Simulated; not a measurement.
# Ba2Ti2F4, B3LYP: a self-consistent calculation at fixed positions

Program: an electronic-structure code (development build), plane waves with its own PAW datasets. The cell is a known structure type with other elements put in, at an estimated volume. It was generated, and needn't be a real material.

## Input

Lengths are in Å, energies in eV and positions fractional. Keys for the starting density, mixing and convergence are left out.

```yaml
crystal:
  lattice:
    - [4.312457, 0.0, 0.0]
    - [0.0, 3.95817, 0.0]
    - [0.0, 0.0, 8.26241]
  atoms:
    - { symbol: Ba, position: [0.25, 0.75, 0.849] }
    - { symbol: Ba, position: [0.75, 0.25, 0.151] }
    - { symbol: Ti, position: [0.25, 0.75, 0.414] }
    - { symbol: Ti, position: [0.75, 0.25, 0.586] }
    - { symbol: F, position: [0.25, 0.25, 0.5255] }
    - { symbol: F, position: [0.75, 0.75, 0.4745] }
    - { symbol: F, position: [0.25, 0.75, 0.1632] }
    - { symbol: F, position: [0.75, 0.25, 0.8368] }
kpoints:
  mp_grid: { grid: [3, 3, 1], shift: [0, 0, 0] }
magnetization:
  spin_polarized: false
scf:
  occupations: { method: fermi_dirac, width: 0.1059 }
hamiltonian:
  pseudopotentials: { kind: paw }
  xc: b3lyp
basis:
  ecutwfc: 420
```

## Result

The hybrid ran on the mesh above. Its free energy and density were then corrected to a 4×5×2 mesh, by adding the change that a BLYP run showed between the two meshes.

- Free energy: -20186.1509 eV per cell, -2523.2689 eV per atom (its zero depends on the PAW datasets)
- Valence electrons: 72
- k-points at the start of the run: 4
- Spin: not polarised

Electrons near each atom are the smooth valence density's integral over a sphere (radii in Å: Ba 1.40, Ti 1.40, F 0.96). The spheres may overlap, only waves up to 11 Å⁻¹ are summed, and the values aren't ionic charges.

| Atom | Electrons |
|---|---|
| Ba 1 | 7.47 |
| Ba 2 | 7.47 |
| Ti 3 | 10.88 |
| Ti 4 | 10.88 |
| F 5 | 6.79 |
| F 6 | 6.79 |
| F 7 | 6.75 |
| F 8 | 6.75 |

Long-wave Fourier components of the smooth valence density, as its integral over the cell times exp(-iG·r), in electrons:

| h k l | d, Å | Re | Im |
|---|---|---|---|
| 0 0 1 | 8.262 | -15.5 | 0.00 |
| 0 0 2 | 4.131 | 11.0 | 0.00 |
| 1 0 1 | 3.823 | -9.19 | 0.00 |
| 1 0 -1 | 3.823 | 9.19 | 0.00 |
| 0 1 1 | 3.570 | 12.8 | 0.00 |
| 0 1 -1 | 3.570 | -12.8 | 0.00 |
| 1 0 2 | 2.983 | 6.14 | 0.00 |
| 1 0 -2 | 2.983 | -6.14 | 0.00 |
| 1 1 0 | 2.916 | 20.9 | 0.00 |
| 1 -1 0 | 2.916 | -20.9 | 0.00 |
| 0 1 2 | 2.858 | -11.9 | 0.00 |
| 0 1 -2 | 2.858 | 11.9 | 0.00 |
| 0 0 3 | 2.754 | -24.1 | 0.00 |
| 1 1 1 | 2.750 | 7.31 | 0.00 |

This state isn't known to be the ground state.
